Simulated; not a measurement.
# S6Pb, a composed functional: a self-consistent calculation at fixed positions

Program: an electronic-structure code (development build), plane waves with its own PAW datasets. The system is an isolated atom, molecule or cluster in a periodic box.

## Input

Lengths are in Å, energies in eV and positions fractional. Keys for the starting density, mixing and convergence are left out.

```yaml
crystal:
  lattice:
    - [12.52772, 0.0, 0.0]
    - [0.0, 13.479634, 0.0]
    - [0.0, 0.0, 12.403588]
  atoms:
    - { symbol: S, position: [0.359026251, 0.40322336, 0.648788057] }
    - { symbol: Pb, position: [0.501964052, 0.501611924, 0.49661509] }
    - { symbol: S, position: [0.427398675, 0.687964327, 0.579115274] }
    - { symbol: S, position: [0.335745593, 0.500497205, 0.339105649] }
    - { symbol: S, position: [0.664254407, 0.498358624, 0.660894351] }
    - { symbol: S, position: [0.57424564, 0.312035673, 0.419712147] }
    - { symbol: S, position: [0.64466043, 0.597122217, 0.349592508] }
kpoints:
  mp_grid: { grid: [1, 1, 1], shift: [0.0, 0.0, 0.0] }
magnetization:
  spin_polarized: false
scf:
  occupations: { method: fermi_dirac }
  lower_state_search: "off"
hamiltonian:
  pseudopotentials: { kind: paw }
  xc: { exchange: pbe, correlation: lda }
basis:
  ecutwfc: 420
```

## Result

- Free energy: -17505.8475 eV per cell, -2500.8354 eV per atom (its zero depends on the PAW datasets)
- Energy extrapolated to zero smearing: -17505.2898 eV per cell
- Valence electrons: 50
- k-points at the start of the run: 1
- Spin: not polarised

Electrons near each atom are the smooth valence density's integral over a sphere (radii in Å: S 1.32, Pb 1.40). The spheres may overlap, only waves up to 11 Å⁻¹ are summed, and the values aren't ionic charges.

| Atom | Electrons |
|---|---|
| S 1 | 4.79 |
| Pb 2 | 11.77 |
| S 3 | 4.80 |
| S 4 | 4.81 |
| S 5 | 4.80 |
| S 6 | 4.80 |
| S 7 | 4.81 |

Long-wave Fourier components of the smooth valence density, as its integral over the cell times exp(-iG·r), in electrons:

| h k l | d, Å | Re | Im |
|---|---|---|---|
| 0 1 0 | 13.480 | -38.6 | 0.10 |
| 1 0 0 | 12.528 | -36.5 | 0.30 |
| 0 0 1 | 12.404 | -36.0 | -0.35 |
| 1 1 0 | 9.177 | 27.3 | -0.32 |
| 1 -1 0 | 9.177 | 28.0 | -0.15 |
| 0 1 1 | 9.127 | 27.7 | 0.20 |
| 0 1 -1 | 9.127 | 27.2 | -0.41 |
| 1 0 1 | 8.814 | 29.4 | 0.03 |
| 1 0 -1 | 8.814 | 26.8 | -0.43 |
| 1 1 1 | 7.377 | -19.8 | 0.10 |
| 1 1 -1 | 7.377 | -24.6 | 0.44 |
| 1 -1 1 | 7.377 | -20.0 | -0.20 |
| 1 -1 -1 | 7.377 | -20.4 | 0.33 |
| 0 2 0 | 6.740 | 18.3 | -0.18 |

This state isn't known to be the ground state.
